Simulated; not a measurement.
# Be4Cu4, PBE: a self-consistent calculation at fixed positions

Program: an electronic-structure code (development build), plane waves with its own PAW datasets. The cell is strained, with displaced atoms. It was generated, and needn't be a real material.

## Input

Lengths are in Å, energies in eV and positions fractional. Keys for the starting density, mixing and convergence are left out.

```yaml
crystal:
  lattice:
    - [2.648241, -0.010468, -2.654706]
    - [0.000131, 5.309233, 0.021067]
    - [2.649985, 0.010599, 2.65645]
  atoms:
    - { symbol: Be, position: [0.999094, 0.997639, 0.980768] }
    - { symbol: Be, position: [0.96292, 0.492225, 0.01168] }
    - { symbol: Be, position: [0.476547, 0.003281, 0.503938] }
    - { symbol: Be, position: [0.475046, 0.501286, 0.49672] }
    - { symbol: Cu, position: [0.978513, 0.229378, 0.519197] }
    - { symbol: Cu, position: [0.987185, 0.749292, 0.508971] }
    - { symbol: Cu, position: [0.464933, 0.247747, 0.00254] }
    - { symbol: Cu, position: [0.503921, 0.759113, 0.988257] }
kpoints:
  mp_grid: { grid: [5, 4, 5], shift: [0.5, 0.0, 0.0] }
magnetization:
  spin_polarized: false
scf:
  occupations: { method: fermi_dirac }
  lower_state_search: "off"
hamiltonian:
  pseudopotentials: { kind: paw }
  xc: pbe
basis:
  ecutwfc: 420
```

## Result

- Free energy: -26872.2506 eV per cell, -3359.0313 eV per atom (its zero depends on the PAW datasets)
- Energy extrapolated to zero smearing: -26872.2008 eV per cell
- Valence electrons: 84
- k-points at the start of the run: 51
- Spin: not polarised

Electrons near each atom are the smooth valence density's integral over a sphere (radii in Å: Be 1.31, Cu 1.40). The spheres may overlap, only waves up to 11 Å⁻¹ are summed, and the values aren't ionic charges.

| Atom | Electrons |
|---|---|
| Be 1 | 2.44 |
| Be 2 | 2.23 |
| Be 3 | 2.37 |
| Be 4 | 2.22 |
| Cu 5 | 19.16 |
| Cu 6 | 19.15 |
| Cu 7 | 19.18 |
| Cu 8 | 19.12 |

Long-wave Fourier components of the smooth valence density, as the integral over the cell of the density times exp(-iG·r), in electrons:

| h k l | d, Å | Re | Im |
|---|---|---|---|
| 0 1 0 | 5.309 | 3.41 | 0.05 |
| 0 0 1 | 3.752 | 0.09 | 3.79 |
| 1 0 0 | 3.750 | 0.19 | 0.27 |
| 0 1 1 | 3.072 | -1.18 | 0.17 |
| 1 -1 0 | 3.071 | 3.60 | 0.20 |
| 0 1 -1 | 3.056 | -0.38 | -0.74 |
| 1 1 0 | 3.055 | -2.00 | -0.06 |
| 1 0 -1 | 2.655 | -52.1 | -6.99 |
| 0 2 0 | 2.655 | -52.5 | -2.44 |
| 1 0 1 | 2.649 | -52.7 | -3.70 |
| 1 -1 -1 | 2.383 | 3.32 | 0.19 |
| 1 1 1 | 2.370 | -4.33 | -0.47 |
| 1 -1 1 | 2.370 | -0.64 | 0.24 |
| 1 1 -1 | 2.368 | -8.15 | -1.19 |

This state isn't known to be the ground state.
